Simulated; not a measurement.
# Cs2NaVCl6, PBE: a self-consistent calculation at fixed positions

Program: an electronic-structure code (development build), plane waves with its own PAW datasets. The cell is strained, with displaced atoms. It was generated, and needn't be a real material.

## Input

Lengths are in Å, energies in eV and positions fractional. Keys for the starting density, mixing and convergence are left out.

```yaml
crystal:
  lattice:
    - [-0.014534, 5.18554, 5.219803]
    - [5.152052, -0.021822, 5.227091]
    - [5.141813, 5.182589, -0.011583]
  atoms:
    - { symbol: Cs, position: [0.307121, 0.195357, 0.27674] }
    - { symbol: Cs, position: [0.751628, 0.766682, 0.744703] }
    - { symbol: Na, position: [0.50165, 0.539783, 0.440964] }
    - { symbol: V, position: [0.003405, 0.98935, 0.981554] }
    - { symbol: Cl, position: [0.251924, 0.78571, 0.731354] }
    - { symbol: Cl, position: [0.749014, 0.239391, 0.774833] }
    - { symbol: Cl, position: [0.74111, 0.206343, 0.282401] }
    - { symbol: Cl, position: [0.203739, 0.786655, 0.236546] }
    - { symbol: Cl, position: [0.747589, 0.770216, 0.228443] }
    - { symbol: Cl, position: [0.252823, 0.27749, 0.741073] }
kpoints:
  mp_grid: { grid: [3, 3, 3], shift: [0.0, 0.5, 0.0] }
magnetization:
  spin_polarized: false
scf:
  occupations: { method: fermi_dirac, width: 0.0135 }
  lower_state_search: "off"
hamiltonian:
  pseudopotentials: { kind: paw }
  xc: pbe
basis:
  ecutwfc: 420
```

## Result

- Free energy: -22232.3536 eV per cell, -2223.2354 eV per atom (its zero depends on the PAW datasets)
- Energy extrapolated to zero smearing: -22232.3414 eV per cell
- Valence electrons: 82
- k-points at the start of the run: 14
- Spin: not polarised

Electrons near each atom are the smooth valence density's integral over a sphere (radii in Å: Cs 1.40, Na 1.40, V 1.40, Cl 1.28). The spheres may overlap, only waves up to 11 Å⁻¹ are summed, and the values aren't ionic charges.

| Atom | Electrons |
|---|---|
| Cs 1 | 6.71 |
| Cs 2 | 6.69 |
| Na 3 | 8.37 |
| V 4 | 11.83 |
| Cl 5 | 6.24 |
| Cl 6 | 6.21 |
| Cl 7 | 6.22 |
| Cl 8 | 6.24 |
| Cl 9 | 6.24 |
| Cl 10 | 6.18 |

Long-wave Fourier components of the smooth valence density, as the integral over the cell of the density times exp(-iG·r), in electrons:

| h k l | d, Å | Re | Im |
|---|---|---|---|
| 0 1 0 | 6.011 | 10.7 | 2.88 |
| 1 0 0 | 6.000 | 2.00 | 0.51 |
| 0 0 1 | 5.995 | 2.31 | -1.48 |
| 1 1 1 | 5.977 | 5.60 | 0.81 |
| 1 1 0 | 5.229 | 17.2 | 2.27 |
| 1 0 1 | 5.195 | 18.5 | 6.25 |
| 0 1 1 | 5.154 | 17.6 | 0.58 |
| 0 1 -1 | 3.692 | 13.8 | 0.06 |
| 2 1 1 | 3.679 | 15.4 | -1.32 |
| 1 0 -1 | 3.672 | 15.1 | -3.01 |
| 1 2 1 | 3.669 | 16.1 | 2.19 |
| 1 -1 0 | 3.668 | 15.3 | -2.05 |
| 1 1 2 | 3.650 | 14.5 | 5.00 |
| 1 2 0 | 3.151 | 6.22 | 4.30 |

This state isn't known to be the ground state.
